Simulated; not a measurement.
# SnGe2, r2SCAN: a self-consistent calculation at fixed positions

Program: an electronic-structure code (development build), plane waves with its own PAW datasets. The cell is a known structure type with other elements put in, then strained and with its atoms displaced. It was generated, and needn't be a real material.

## Input

Lengths are in Å, energies in eV and positions fractional. Keys for the starting density, mixing and convergence are left out.

```yaml
crystal:
  lattice:
    - [3.90303, 0.006961, -0.021308]
    - [-1.945487, 3.371151, 0.033169]
    - [-0.033406, 0.040759, 6.111463]
  atoms:
    - { symbol: Sn, position: [0.987478, 0.059199, 0.002781] }
    - { symbol: Ge, position: [0.312428, 0.70325, 0.226429] }
    - { symbol: Ge, position: [0.6077, 0.234521, 0.708782] }
kpoints:
  mp_grid: { grid: [5, 5, 3], shift: [0.5, 0.5, 0.0] }
magnetization:
  spin_polarized: false
scf:
  occupations: { method: fermi_dirac, width: 0.0124 }
  lower_state_search: "off"
hamiltonian:
  pseudopotentials: { kind: paw }
  xc: r2scan
basis:
  ecutwfc: 500
```

## Result

- Free energy: -14642.2967 eV per cell, -4880.7656 eV per atom (its zero depends on the PAW datasets)
- Energy extrapolated to zero smearing: -14642.2958 eV per cell
- Valence electrons: 42
- k-points at the start of the run: 38
- Spin: not polarised

Electrons near each atom are the smooth valence density's integral over a sphere (radii in Å: Sn 1.40, Ge 1.40). The spheres may overlap, only waves up to 11 Å⁻¹ are summed, and the values aren't ionic charges.

| Atom | Electrons |
|---|---|
| Sn 1 | 12.48 |
| Ge 2 | 12.79 |
| Ge 3 | 12.55 |

Long-wave Fourier components of the smooth valence density, as its integral over the cell times exp(-iG·r), in electrons:

| h k l | d, Å | Re | Im |
|---|---|---|---|
| 0 0 1 | 6.111 | 10.6 | -0.53 |
| 1 0 0 | 3.384 | -2.95 | -2.41 |
| 0 1 0 | 3.374 | 6.40 | -3.63 |
| 1 -1 0 | 3.373 | -7.03 | 3.10 |
| 0 0 2 | 3.055 | -9.43 | -7.94 |
| 1 -1 -1 | 2.974 | -4.79 | 5.41 |
| 0 1 1 | 2.971 | 25.1 | 4.33 |
| 1 0 -1 | 2.964 | 23.9 | 1.48 |
| 1 0 1 | 2.957 | -5.12 | -5.90 |
| 0 1 -1 | 2.937 | -11.3 | -2.64 |
| 1 -1 1 | 2.933 | 20.3 | 6.90 |
| 1 -1 -2 | 2.283 | 17.6 | -1.58 |
| 0 1 2 | 2.280 | 5.53 | -2.44 |
| 1 0 -2 | 2.271 | 14.1 | -0.55 |

This state isn't known to be the ground state.
